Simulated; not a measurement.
# Ba2O6NaOs, r2SCAN: a self-consistent calculation at fixed positions

Program: an electronic-structure code (development build), plane waves with its own PAW datasets. The cell is disordered. It was generated, and needn't be a real material.

## Input

Lengths are in Å, energies in eV and positions fractional. Keys for the starting density, mixing and convergence are left out.

```yaml
crystal:
  lattice:
    - [5.68871, -0.756867, 0.815902]
    - [1.568713, 3.995588, -0.190893]
    - [-0.323432, -1.662745, 6.263728]
  atoms:
    - { symbol: Ba, position: [0.317925, 0.08891, 0.964563] }
    - { symbol: Ba, position: [0.802026, 0.361761, 0.778726] }
    - { symbol: O, position: [0.979985, 0.871086, 0.117997] }
    - { symbol: O, position: [0.26315, 0.376548, 0.671601] }
    - { symbol: O, position: [0.460437, 0.615778, 0.120254] }
    - { symbol: O, position: [0.659012, 0.832794, 0.614073] }
    - { symbol: O, position: [0.108092, 0.43381, 0.477699] }
    - { symbol: O, position: [0.068313, 0.758711, 0.725055] }
    - { symbol: Na, position: [0.685634, 0.35962, 0.315521] }
    - { symbol: Os, position: [0.255338, 0.902295, 0.443809] }
kpoints:
  mp_grid: { grid: [3, 5, 3], shift: [0.5, 0.5, 0.5] }
magnetization:
  spin_polarized: false
scf:
  occupations: { method: cold, width: 0.0562 }
  lower_state_search: "off"
hamiltonian:
  pseudopotentials: { kind: paw }
  xc: r2scan
basis:
  ecutwfc: 500
```

## Result

- Free energy: -28215.3907 eV per cell, -2821.5391 eV per atom (its zero depends on the PAW datasets)
- Energy extrapolated to zero smearing: -28215.3899 eV per cell
- Valence electrons: 81
- k-points at the start of the run: 23
- Spin: not polarised

Electrons near each atom are the smooth valence density's integral over a sphere (radii in Å: Ba 1.40, O 0.95, Na 1.40, Os 1.40). The spheres may overlap, only waves up to 11 Å⁻¹ are summed, and the values aren't ionic charges.

| Atom | Electrons |
|---|---|
| Ba 1 | 7.52 |
| Ba 2 | 7.52 |
| O 3 | 5.45 |
| O 4 | 5.57 |
| O 5 | 5.65 |
| O 6 | 5.55 |
| O 7 | 5.53 |
| O 8 | 5.57 |
| Na 9 | 8.48 |
| Os 10 | 14.49 |

Long-wave Fourier components of the smooth valence density, as the integral over the cell of the density times exp(-iG·r), in electrons:

| h k l | d, Å | Re | Im |
|---|---|---|---|
| 0 0 1 | 6.061 | -12.4 | 2.29 |
| 1 0 0 | 5.522 | 1.70 | -12.6 |
| 1 0 1 | 4.573 | -1.94 | 12.2 |
| 0 1 -1 | 3.970 | -0.49 | -1.00 |
| 0 1 0 | 3.934 | 0.17 | 5.47 |
| 1 1 0 | 3.740 | 8.15 | -7.13 |
| 1 0 -1 | 3.721 | -3.70 | 0.40 |
| 1 1 -1 | 3.481 | 9.92 | 18.5 |
| 0 0 2 | 3.030 | 1.11 | -3.80 |
| 1 -1 1 | 3.016 | 3.89 | -0.96 |
| 1 1 1 | 2.950 | -2.53 | -10.1 |
| 0 1 -2 | 2.927 | -0.53 | 3.61 |
| 1 0 2 | 2.920 | 0.12 | -14.4 |
| 0 1 1 | 2.884 | 0.25 | -0.91 |

This state isn't known to be the ground state.
